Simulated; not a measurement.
# Na2Fe2O4, PBE +U: a self-consistent calculation at fixed positions

Program: an electronic-structure code (development build), plane waves with its own PAW datasets. The cell matches entry 1010644 of the Crystallography Open Database, at 1.008 times its volume per atom.

## Input

Lengths are in Å, energies in eV and positions fractional. Keys for the starting density, mixing and convergence are left out.

```yaml
crystal:
  lattice:
    - [10.39203343, 2.91421898, 0.0]
    - [0.81723378, -2.91421898, 0.0]
    - [4.78739982, 1.34252531, 2.58656348]
  atoms:
    - { symbol: Na, position: [0.0, 0.0, 0.0] }
    - { symbol: Na, position: [0.5, 0.5, 0.0] }
    - { symbol: Fe, position: [0.0, 0.5, 0.5], spin: 4.0 }
    - { symbol: Fe, position: [0.5, 0.0, 0.5], spin: -4.0 }
    - { symbol: O, position: [0.222, 0.0, 0.222] }
    - { symbol: O, position: [0.722, 0.5, 0.222] }
    - { symbol: O, position: [0.278, 0.5, 0.778] }
    - { symbol: O, position: [0.778, 0.0, 0.778] }
kpoints:
  mp_grid: { grid: [4, 6, 7], shift: [0.0, 0.5, 0.0] }
magnetization:
  spin_polarized: true
scf:
  occupations: { method: cold, width: 0.2826 }
hamiltonian:
  pseudopotentials: { kind: paw }
  xc: pbe
  hubbard:
    projectors: all-electron-ortho-atomic
    sites: [{ species: Fe, l: d, u: 1.98, j: 0.52 }]
basis:
  ecutwfc: 420
```

## Result

- Free energy: -14202.6688 eV per cell, -1775.3336 eV per atom (its zero depends on the PAW datasets)
- Energy extrapolated to zero smearing: -14202.6688 eV per cell
- Valence electrons: 74
- k-points at the start of the run: 45
- Spin: collinear
- Total spin moment of the cell: about 0.0 μB

Electrons near each atom are the smooth valence density's integral over a sphere (radii in Å: Na 1.40, Fe 1.40, O 0.95). The spheres may overlap, only waves up to 11 Å⁻¹ are summed, and the values aren't ionic charges. The spin moments are the program's own, from other spheres that don't overlap.

| Atom | Electrons | Spin moment, μB |
|---|---|---|
| Na 1 | 8.39 | 0.00 |
| Na 2 | 8.39 | 0.00 |
| Fe 3 | 16.57 | 0.93 |
| Fe 4 | 16.57 | -0.93 |
| O 5 | 5.70 | 0.00 |
| O 6 | 5.70 | 0.00 |
| O 7 | 5.70 | 0.00 |
| O 8 | 5.70 | 0.00 |

Long-wave Fourier components of the smooth valence density, as its integral over the cell times exp(-iG·r), in electrons:

| h k l | d, Å | Re | Im |
|---|---|---|---|
| 2 0 1 | 5.325 | -23.5 | 0.00 |
| 4 0 2 | 2.663 | 25.4 | 0.00 |
| 1 1 0 | 2.587 | -5.38 | 0.00 |
| 1 -1 0 | 2.587 | -5.38 | 0.00 |
| 0 0 1 | 2.587 | -5.35 | 0.00 |
| 2 0 0 | 2.490 | 17.7 | 0.00 |
| 1 1 1 | 2.490 | 17.8 | 0.00 |
| 1 -1 1 | 2.490 | 17.8 | 0.00 |
| 3 -1 1 | 2.191 | 40.1 | 0.00 |
| 3 1 1 | 2.191 | 40.1 | 0.00 |
| 2 0 2 | 2.191 | 40.0 | 0.00 |
| 4 0 1 | 2.026 | 3.02 | 0.00 |
| 3 -1 2 | 2.026 | 3.01 | 0.00 |
| 3 1 2 | 2.026 | 3.01 | 0.00 |

This state isn't known to be the ground state.
